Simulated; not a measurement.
# GeLa2I2Se, a composed functional: a self-consistent calculation at fixed positions

Program: an electronic-structure code (development build), plane waves with its own PAW datasets. The cell is a crystal's, with a point defect. It was generated, and needn't be a real material.

## Input

Lengths are in Å, energies in eV and positions fractional. Keys for the starting density, mixing and convergence are left out.

```yaml
crystal:
  lattice:
    - [2.397751, 3.963364, 0.219684]
    - [-2.514897, 4.030999, -0.03854]
    - [-1.847571, 1.620668, 11.869719]
  atoms:
    - { symbol: Ge, position: [0.972892, 0.997967, 0.00351] }
    - { symbol: La, position: [0.389576, 0.197078, 0.172952] }
    - { symbol: La, position: [0.595944, 0.7664, 0.852944] }
    - { symbol: I, position: [0.79972, 0.421688, 0.353469] }
    - { symbol: I, position: [0.215896, 0.539754, 0.653524] }
    - { symbol: Se, position: [0.591924, 0.048692, 0.518133] }
kpoints:
  mp_grid: { grid: [4, 4, 2], shift: [0.5, 0.0, 0.5] }
magnetization:
  spin_polarized: false
scf:
  occupations: { method: fermi_dirac }
  lower_state_search: "off"
hamiltonian:
  pseudopotentials: { kind: paw }
  xc: { exchange: pbe, correlation: lda }
basis:
  ecutwfc: 420
```

## Result

- Free energy: -37618.9005 eV per cell, -6269.8167 eV per atom (its zero depends on the PAW datasets)
- Energy extrapolated to zero smearing: -37618.7810 eV per cell
- Valence electrons: 86
- k-points at the start of the run: 16
- Spin: not polarised

Electrons near each atom are the smooth valence density's integral over a sphere (radii in Å: Ge 1.40, La 1.40, I 1.40, Se 1.40). The spheres may overlap, only waves up to 11 Å⁻¹ are summed, and the values aren't ionic charges.

| Atom | Electrons |
|---|---|
| Ge 1 | 12.86 |
| La 2 | 8.10 |
| La 3 | 8.10 |
| I 4 | 15.11 |
| I 5 | 15.06 |
| Se 6 | 14.82 |

Long-wave Fourier components of the smooth valence density, as its integral over the cell times exp(-iG·r), in electrons:

| h k l | d, Å | Re | Im |
|---|---|---|---|
| 0 0 1 | 11.909 | -10.2 | 1.03 |
| 0 0 2 | 5.955 | 11.0 | -2.34 |
| 0 1 0 | 4.181 | 2.93 | -6.31 |
| 0 1 1 | 4.169 | -2.56 | 5.52 |
| 1 0 0 | 4.139 | -2.50 | 8.20 |
| 0 0 3 | 3.970 | 11.7 | 4.73 |
| 1 1 0 | 3.948 | -3.07 | 10.5 |
| 1 1 1 | 3.936 | -1.87 | -9.63 |
| 1 0 -1 | 3.913 | 0.17 | -2.70 |
| 1 0 1 | 3.907 | 25.4 | -7.04 |
| 0 1 -1 | 3.753 | 28.8 | 7.58 |
| 0 1 2 | 3.728 | 26.1 | -4.91 |
| 1 1 -1 | 3.584 | 26.8 | -6.95 |
| 1 1 2 | 3.556 | 35.6 | 12.7 |

This state isn't known to be the ground state.
